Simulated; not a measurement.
# Sm2Pd4B4, PBE: a self-consistent calculation at fixed positions

Program: an electronic-structure code (development build), plane waves with its own PAW datasets. The cell is a known structure type with other elements put in, then strained and with its atoms displaced. It was generated, and needn't be a real material.

## Input

Lengths are in Å, energies in eV and positions fractional. Keys for the starting density, mixing and convergence are left out.

```yaml
crystal:
  lattice:
    - [4.463454, 2.83294, -0.027453]
    - [4.394926, -2.723335, -0.070319]
    - [-0.030871, -2.82392, -5.879603]
  atoms:
    - { symbol: Sm, position: [0.844763, 0.871263, 0.737199] }
    - { symbol: Sm, position: [0.169166, 0.079751, 0.26821] }
    - { symbol: Pd, position: [0.508984, 0.591644, 0.810366] }
    - { symbol: Pd, position: [0.168478, 0.275276, 0.665156] }
    - { symbol: Pd, position: [0.430416, 0.523449, 0.167013] }
    - { symbol: Pd, position: [0.814771, 0.751387, 0.28198] }
    - { symbol: B, position: [0.516363, 0.854597, 0.982817] }
    - { symbol: B, position: [0.712883, 0.500588, 0.512863] }
    - { symbol: B, position: [0.529601, 0.132209, 0.068389] }
    - { symbol: B, position: [0.321409, 0.497274, 0.510941] }
kpoints:
  mp_grid: { grid: [4, 4, 3], shift: [0.0, 0.0, 0.0] }
magnetization:
  spin_polarized: false
scf:
  occupations: { method: fermi_dirac }
  lower_state_search: "off"
hamiltonian:
  pseudopotentials: { kind: paw }
  xc: pbe
basis:
  ecutwfc: 420
```

## Result

- Free energy: -44996.5545 eV per cell, -4499.6554 eV per atom (its zero depends on the PAW datasets)
- Energy extrapolated to zero smearing: -44995.7730 eV per cell
- Valence electrons: 116
- k-points at the start of the run: 26
- Spin: not polarised

Electrons near each atom are the smooth valence density's integral over a sphere (radii in Å: Sm 1.40, Pd 1.40, B 1.15). The spheres may overlap, only waves up to 11 Å⁻¹ are summed, and the values aren't ionic charges.

| Atom | Electrons |
|---|---|
| Sm 1 | 13.76 |
| Sm 2 | 13.77 |
| Pd 3 | 17.73 |
| Pd 4 | 17.87 |
| Pd 5 | 17.69 |
| Pd 6 | 18.13 |
| B 7 | 3.49 |
| B 8 | 2.95 |
| B 9 | 3.43 |
| B 10 | 3.02 |

Long-wave Fourier components of the smooth valence density, as its integral over the cell times exp(-iG·r), in electrons:

| h k l | d, Å | Re | Im |
|---|---|---|---|
| 0 0 1 | 5.857 | -0.22 | -1.24 |
| 1 1 0 | 4.428 | -4.87 | -3.76 |
| 1 0 -1 | 4.420 | -18.8 | 1.96 |
| 1 0 0 | 4.398 | -8.29 | -4.46 |
| 0 1 1 | 4.354 | 0.72 | 4.75 |
| 0 1 0 | 4.296 | -11.9 | 13.0 |
| 1 1 1 | 3.553 | 16.3 | -0.96 |
| 1 1 -1 | 3.512 | 15.1 | 2.62 |
| 1 0 -2 | 3.029 | 9.44 | -1.25 |
| 0 1 2 | 3.021 | -17.6 | -6.87 |
| 1 0 1 | 3.008 | -16.4 | 1.20 |
| 0 1 -1 | 2.963 | -11.2 | 9.72 |
| 0 0 2 | 2.929 | -41.8 | -8.17 |
| 1 -1 -1 | 2.777 | 13.7 | 3.29 |

This state isn't known to be the ground state.
